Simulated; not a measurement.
# Sr4Br2N2, PBE: a self-consistent calculation at fixed positions

Program: an electronic-structure code (development build), plane waves with its own PAW datasets. The cell is a crystal's, with a point defect. It was generated, and needn't be a real material.

## Input

Lengths are in Å, energies in eV and positions fractional. Keys for the starting density, mixing and convergence are left out.

```yaml
crystal:
  lattice:
    - [5.92625, 3.406011, 0.002045]
    - [-1.936026, 3.337784, 0.015315]
    - [1.963135, 1.160985, 7.362726]
  atoms:
    - { symbol: Sr, position: [0.295735, 0.544425, 0.681606] }
    - { symbol: Sr, position: [0.760695, 0.922218, 0.704161] }
    - { symbol: Sr, position: [0.164097, 0.007938, 0.306759] }
    - { symbol: Sr, position: [0.703835, 0.48344, 0.314201] }
    - { symbol: Br, position: [0.995228, 0.473082, 0.51593] }
    - { symbol: "N", position: [0.523764, 0.974083, 0.494953] }
    - { symbol: "N", position: [0.979257, 0.032755, 0.024935] }
    - { symbol: Br, position: [0.479698, 0.486304, 0.031143] }
kpoints:
  mp_grid: { grid: [3, 5, 3], shift: [0.5, 0.5, 0.5] }
magnetization:
  spin_polarized: false
scf:
  occupations: { method: fermi_dirac }
  lower_state_search: "off"
hamiltonian:
  pseudopotentials: { kind: paw }
  xc: pbe
basis:
  ecutwfc: 420
```

## Result

- Free energy: -20513.2614 eV per cell, -2564.1577 eV per atom (its zero depends on the PAW datasets)
- Energy extrapolated to zero smearing: -20513.1948 eV per cell
- Valence electrons: 64
- k-points at the start of the run: 23
- Spin: not polarised

Electrons near each atom are the smooth valence density's integral over a sphere (radii in Å: Sr 1.40, Br 1.40, N 1.02). The spheres may overlap, only waves up to 11 Å⁻¹ are summed, and the values aren't ionic charges.

| Atom | Electrons |
|---|---|
| Sr 1 | 8.15 |
| Sr 2 | 8.28 |
| Sr 3 | 8.32 |
| Sr 4 | 8.18 |
| Br 5 | 6.60 |
| N 6 | 4.68 |
| N 7 | 4.33 |
| Br 8 | 6.13 |

Long-wave Fourier components of the smooth valence density, as the integral over the cell of the density times exp(-iG·r), in electrons:

| h k l | d, Å | Re | Im |
|---|---|---|---|
| 0 0 1 | 7.362 | -12.2 | -1.46 |
| 1 0 0 | 6.529 | 0.11 | 1.96 |
| 1 0 1 | 5.814 | -1.23 | -2.83 |
| 1 0 -1 | 4.294 | 0.01 | 1.26 |
| 0 1 0 | 3.858 | -0.23 | 2.32 |
| 1 0 2 | 3.711 | -2.31 | 0.50 |
| 0 0 2 | 3.681 | -1.31 | -2.88 |
| 0 1 1 | 3.429 | -3.85 | -2.78 |
| 0 1 -1 | 3.407 | 5.37 | -1.54 |
| 2 0 1 | 3.378 | -4.54 | 0.52 |
| 1 -1 0 | 3.331 | 6.61 | 3.21 |
| 1 1 0 | 3.313 | 4.96 | -0.57 |
| 2 0 0 | 3.264 | -2.40 | -3.05 |
| 1 1 1 | 3.216 | -5.11 | -3.54 |

This state isn't known to be the ground state.
